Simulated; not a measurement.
# Ba2Ni2F8, PBE: a self-consistent calculation at fixed positions

Program: an electronic-structure code (development build), plane waves with its own PAW datasets. The cell is strained, with displaced atoms. It was generated, and needn't be a real material.

## Input

Lengths are in Å, energies in eV and positions fractional. Keys for the starting density, mixing and convergence are left out.

```yaml
crystal:
  lattice:
    - [4.042881, 0.020609, -0.010134]
    - [1.985536, -7.014549, -0.008484]
    - [0.014151, -0.002739, -5.690379]
  atoms:
    - { symbol: Ba, position: [0.142087, 0.679812, 0.238271] }
    - { symbol: Ba, position: [0.884649, 0.305561, 0.707679] }
    - { symbol: Ni, position: [0.449234, 0.166937, 0.34443] }
    - { symbol: Ni, position: [0.564655, 0.848509, 0.744648] }
    - { symbol: F, position: [0.359102, 0.410329, 0.484993] }
    - { symbol: F, position: [0.678752, 0.586446, 0.962592] }
    - { symbol: F, position: [0.321831, 0.331198, 0.981089] }
    - { symbol: F, position: [0.664139, 0.640979, 0.4927] }
    - { symbol: F, position: [0.517679, 0.962239, 0.119203] }
    - { symbol: F, position: [0.480349, 0.062764, 0.60465] }
    - { symbol: F, position: [0.922267, 0.143332, 0.257809] }
    - { symbol: F, position: [0.111637, 0.80234, 0.770114] }
kpoints:
  mp_grid: { grid: [5, 3, 3], shift: [0.5, 0.0, 0.5] }
magnetization:
  spin_polarized: false
scf:
  occupations: { method: fermi_dirac }
  lower_state_search: "off"
hamiltonian:
  pseudopotentials: { kind: paw }
  xc: pbe
basis:
  ecutwfc: 420
```

## Result

- Free energy: -30051.7919 eV per cell, -2504.3160 eV per atom (its zero depends on the PAW datasets)
- Energy extrapolated to zero smearing: -30051.6769 eV per cell
- Valence electrons: 112
- k-points at the start of the run: 23
- Spin: not polarised

Electrons near each atom are the smooth valence density's integral over a sphere (radii in Å: Ba 1.40, Ni 1.38, F 0.96). The spheres may overlap, only waves up to 11 Å⁻¹ are summed, and the values aren't ionic charges.

| Atom | Electrons |
|---|---|
| Ba 1 | 7.44 |
| Ba 2 | 7.50 |
| Ni 3 | 18.67 |
| Ni 4 | 18.03 |
| F 5 | 6.79 |
| F 6 | 6.71 |
| F 7 | 6.71 |
| F 8 | 6.75 |
| F 9 | 6.68 |
| F 10 | 6.97 |
| F 11 | 6.68 |
| F 12 | 6.68 |

Long-wave Fourier components of the smooth valence density, as its integral over the cell times exp(-iG·r), in electrons:

| h k l | d, Å | Re | Im |
|---|---|---|---|
| 0 1 0 | 7.025 | 12.0 | -1.84 |
| 0 0 1 | 5.690 | -10.9 | 3.39 |
| 0 1 1 | 4.424 | -25.0 | 8.58 |
| 0 1 -1 | 4.419 | 18.4 | 9.42 |
| 1 0 0 | 3.896 | -35.1 | 0.02 |
| 1 1 0 | 3.874 | -26.1 | 2.78 |
| 0 2 0 | 3.512 | -13.9 | -3.67 |
| 1 0 1 | 3.221 | 1.17 | -1.04 |
| 1 1 1 | 3.210 | 20.2 | -10.0 |
| 1 0 -1 | 3.208 | 17.6 | 3.26 |
| 1 1 -1 | 3.195 | -12.3 | -2.09 |
| 1 -1 0 | 3.076 | -2.28 | -1.43 |
| 1 2 0 | 3.045 | 1.88 | 2.96 |
| 0 2 1 | 2.990 | -28.0 | 8.23 |

This state isn't known to be the ground state.
